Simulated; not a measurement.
# BaSnAg2Se4, PBEsol: a self-consistent calculation at fixed positions

Program: an electronic-structure code (development build), plane waves with its own PAW datasets. The cell is strained, with displaced atoms. It was generated, and needn't be a real material.

## Input

Lengths are in Å, energies in eV and positions fractional. Keys for the starting density, mixing and convergence are left out.

```yaml
crystal:
  lattice:
    - [-3.60744, 3.822852, 4.368114]
    - [3.613999, -3.887388, 4.43176]
    - [3.51583, 3.800469, -4.426162]
  atoms:
    - { symbol: Ba, position: [0.985909, 0.002915, 0.004584], spin: 0.125 }
    - { symbol: Sn, position: [0.487334, 0.485484, 0.007958], spin: 0.125 }
    - { symbol: Ag, position: [0.678984, 0.21555, 0.536066], spin: 0.125 }
    - { symbol: Ag, position: [0.313366, 0.776836, 0.444682], spin: 0.125 }
    - { symbol: Se, position: [0.559189, 0.516141, 0.383027], spin: 0.125 }
    - { symbol: Se, position: [0.168001, 0.086436, 0.604487], spin: 0.125 }
    - { symbol: Se, position: [0.413965, 0.856604, 0.966028], spin: 0.125 }
    - { symbol: Se, position: [0.88037, 0.469605, 0.006514], spin: 0.125 }
kpoints:
  mp_grid: { grid: [3, 3, 4], shift: [0.0, 0.0, 0.0] }
magnetization:
  spin_polarized: true
scf:
  occupations: { method: fermi_dirac, width: 0.024 }
hamiltonian:
  pseudopotentials: { kind: paw }
  xc: pbesol
basis:
  ecutwfc: 420
total_charge: -1.0
```

## Result

- Free energy: -48549.3473 eV per cell, -6068.6684 eV per atom (its zero depends on the PAW datasets)
- Energy extrapolated to zero smearing: -48549.3412 eV per cell
- Valence electrons: 127
- k-points at the start of the run: 19
- Spin: collinear, with every site's spin moment under 0.01 μB

Electrons near each atom are the smooth valence density's integral over a sphere (radii in Å: Ba 1.40, Sn 1.40, Ag 1.40, Se 1.40). The spheres may overlap, only waves up to 11 Å⁻¹ are summed, and the values aren't ionic charges.

| Atom | Electrons |
|---|---|
| Ba 1 | 7.33 |
| Sn 2 | 12.45 |
| Ag 3 | 18.01 |
| Ag 4 | 18.08 |
| Se 5 | 15.21 |
| Se 6 | 15.11 |
| Se 7 | 14.92 |
| Se 8 | 15.11 |

Long-wave Fourier components of the smooth valence density, as its integral over the cell times exp(-iG·r), in electrons:

| h k l | d, Å | Re | Im |
|---|---|---|---|
| 0 1 -1 | 5.804 | -27.6 | -7.39 |
| 1 0 0 | 5.719 | -26.5 | -5.50 |
| 0 1 0 | 5.542 | -5.27 | 1.55 |
| 1 0 -1 | 5.535 | 6.80 | -3.14 |
| 1 -1 0 | 5.270 | -13.5 | -12.5 |
| 0 0 1 | 5.144 | -7.40 | -1.04 |
| 1 1 -1 | 4.400 | -27.6 | 2.60 |
| 1 -1 1 | 3.811 | 4.25 | 3.03 |
| 1 -1 -1 | 3.564 | -0.44 | 7.66 |
| 0 2 -1 | 3.396 | 27.1 | 32.7 |
| 2 0 -1 | 3.359 | 29.6 | 46.3 |
| 1 1 -2 | 3.359 | 17.4 | -31.9 |
| 1 1 0 | 3.329 | 36.4 | -35.0 |
| 1 -2 1 | 3.182 | 7.26 | 28.0 |

This state isn't known to be the ground state.
